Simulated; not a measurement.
# Na4As6Br2, a composed functional: a self-consistent calculation at fixed positions

Program: an electronic-structure code (development build), plane waves with its own PAW datasets. The cell is a known structure type with other elements put in, at an estimated volume. It was generated, and needn't be a real material.

## Input

Lengths are in Å, energies in eV and positions fractional. Keys for the starting density, mixing and convergence are left out.

```yaml
crystal:
  lattice:
    - [4.0421, 4.589437, 0.0]
    - [4.0421, -4.589437, 0.0]
    - [1.526905, 0.0, -7.641423]
  atoms:
    - { symbol: Na, position: [0.153, 0.847, 0.0] }
    - { symbol: Na, position: [0.847, 0.153, 0.5] }
    - { symbol: Na, position: [0.644, 0.36, 0.914] }
    - { symbol: Na, position: [0.36, 0.644, 0.414] }
    - { symbol: As, position: [0.168, 0.074, 0.683] }
    - { symbol: As, position: [0.074, 0.168, 0.183] }
    - { symbol: As, position: [0.032, 0.452, 0.961] }
    - { symbol: As, position: [0.452, 0.032, 0.461] }
    - { symbol: As, position: [0.417, 0.323, 0.243] }
    - { symbol: As, position: [0.323, 0.417, 0.743] }
    - { symbol: Br, position: [0.623, 0.883, 0.96] }
    - { symbol: Br, position: [0.883, 0.623, 0.46] }
kpoints:
  mp_grid: { grid: [3, 3, 3], shift: [0.0, 0.0, 0.0] }
magnetization:
  spin_polarized: false
scf:
  occupations: { method: methfessel_paxton, width: 0.0887 }
  lower_state_search: "off"
hamiltonian:
  pseudopotentials: { kind: paw }
  xc: { exchange: r2scan, correlation: pbe }
basis:
  ecutwfc: 500
```

## Result

- Free energy: -40726.6846 eV per cell, -3393.8904 eV per atom (its zero depends on the PAW datasets)
- Energy extrapolated to zero smearing: -40726.6848 eV per cell
- Valence electrons: 140
- k-points at the start of the run: 10
- Spin: not polarised

Electrons near each atom are the smooth valence density's integral over a sphere (radii in Å: Na 1.40, As 1.40, Br 1.40). The spheres may overlap, only waves up to 11 Å⁻¹ are summed, and the values aren't ionic charges.

| Atom | Electrons |
|---|---|
| Na 1 | 8.48 |
| Na 2 | 8.48 |
| Na 3 | 8.50 |
| Na 4 | 8.50 |
| As 5 | 14.17 |
| As 6 | 14.17 |
| As 7 | 14.29 |
| As 8 | 14.29 |
| As 9 | 14.18 |
| As 10 | 14.18 |
| Br 11 | 6.12 |
| Br 12 | 6.12 |

Long-wave Fourier components of the smooth valence density, as its integral over the cell times exp(-iG·r), in electrons:

| h k l | d, Å | Re | Im |
|---|---|---|---|
| 0 1 0 | 6.000 | 0.61 | -34.8 |
| 1 0 0 | 6.000 | 0.61 | -34.8 |
| 0 1 1 | 5.101 | -22.1 | -6.34 |
| 1 0 1 | 5.101 | 22.1 | 6.34 |
| 1 -1 0 | 4.589 | 10.3 | 0.00 |
| 0 1 -1 | 4.412 | -14.9 | 3.47 |
| 1 0 -1 | 4.412 | 14.9 | -3.47 |
| 1 1 0 | 3.964 | -3.15 | -2.41 |
| 1 -1 1 | 3.934 | 1.38 | -2.07 |
| 1 -1 -1 | 3.934 | -1.38 | -2.07 |
| 0 0 2 | 3.821 | 10.9 | 8.59 |
| 0 1 2 | 3.464 | -3.71 | 6.90 |
| 1 0 2 | 3.464 | -3.71 | 6.90 |
| 1 1 2 | 3.067 | -15.1 | -9.71 |

This state isn't known to be the ground state.
